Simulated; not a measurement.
# AuNd3O6, PBE: a self-consistent calculation at fixed positions

Program: an electronic-structure code (development build), plane waves with its own PAW datasets. The cell is disordered. It was generated, and needn't be a real material.

## Input

Lengths are in Å, energies in eV and positions fractional. Keys for the starting density, mixing and convergence are left out.

```yaml
crystal:
  lattice:
    - [4.555845, 0.282626, 0.645333]
    - [-0.712793, 5.398293, 0.113311]
    - [0.146763, -0.630691, 5.490952]
  atoms:
    - { symbol: Au, position: [0.075854, 0.849887, 0.727426] }
    - { symbol: Nd, position: [0.173111, 0.171219, 0.297939] }
    - { symbol: Nd, position: [0.596833, 0.158224, 0.710329] }
    - { symbol: O, position: [0.071298, 0.475815, 0.77482] }
    - { symbol: O, position: [0.81458, 0.387476, 0.071296] }
    - { symbol: O, position: [0.977021, 0.552058, 0.498727] }
    - { symbol: O, position: [0.046071, 0.210165, 0.892805] }
    - { symbol: O, position: [0.85553, 0.782455, 0.383547] }
    - { symbol: O, position: [0.820113, 0.984996, 0.041373] }
    - { symbol: Nd, position: [0.430066, 0.662673, 0.039657] }
kpoints:
  mp_grid: { grid: [4, 4, 4], shift: [0.0, 0.5, 0.0] }
magnetization:
  spin_polarized: false
scf:
  occupations: { method: fermi_dirac }
  lower_state_search: "off"
hamiltonian:
  pseudopotentials: { kind: paw }
  xc: pbe
basis:
  ecutwfc: 420
```

## Result

- Free energy: -38528.5721 eV per cell, -3852.8572 eV per atom (its zero depends on the PAW datasets)
- Energy extrapolated to zero smearing: -38527.8355 eV per cell
- Valence electrons: 97
- k-points at the start of the run: 32
- Spin: not polarised

Electrons near each atom are the smooth valence density's integral over a sphere (radii in Å: Au 1.40, Nd 1.40, O 0.95). The spheres may overlap, only waves up to 11 Å⁻¹ are summed, and the values aren't ionic charges.

| Atom | Electrons |
|---|---|
| Au 1 | 18.49 |
| Nd 2 | 11.73 |
| Nd 3 | 11.75 |
| O 4 | 5.67 |
| O 5 | 5.59 |
| O 6 | 5.62 |
| O 7 | 5.72 |
| O 8 | 5.53 |
| O 9 | 5.68 |
| Nd 10 | 11.67 |

Long-wave Fourier components of the smooth valence density, as its integral over the cell times exp(-iG·r), in electrons:

| h k l | d, Å | Re | Im |
|---|---|---|---|
| 0 0 1 | 5.439 | 8.14 | 14.7 |
| 0 1 0 | 5.414 | 8.11 | 1.86 |
| 1 0 0 | 4.546 | 23.6 | -3.33 |
| 0 1 -1 | 4.015 | 1.50 | -7.66 |
| 1 0 1 | 3.784 | -5.07 | 9.23 |
| 0 1 1 | 3.681 | -5.97 | 3.16 |
| 1 -1 0 | 3.573 | 0.07 | -3.95 |
| 1 1 0 | 3.397 | 4.56 | 3.87 |
| 1 -1 1 | 3.264 | 11.1 | 2.53 |
| 1 0 -1 | 3.252 | -9.79 | -5.06 |
| 1 1 1 | 2.962 | -1.56 | -0.73 |
| 1 1 -1 | 2.806 | 25.8 | -18.5 |
| 1 -1 -1 | 2.769 | -7.87 | 28.8 |
| 0 0 2 | 2.719 | -7.25 | -1.34 |

This state isn't known to be the ground state.
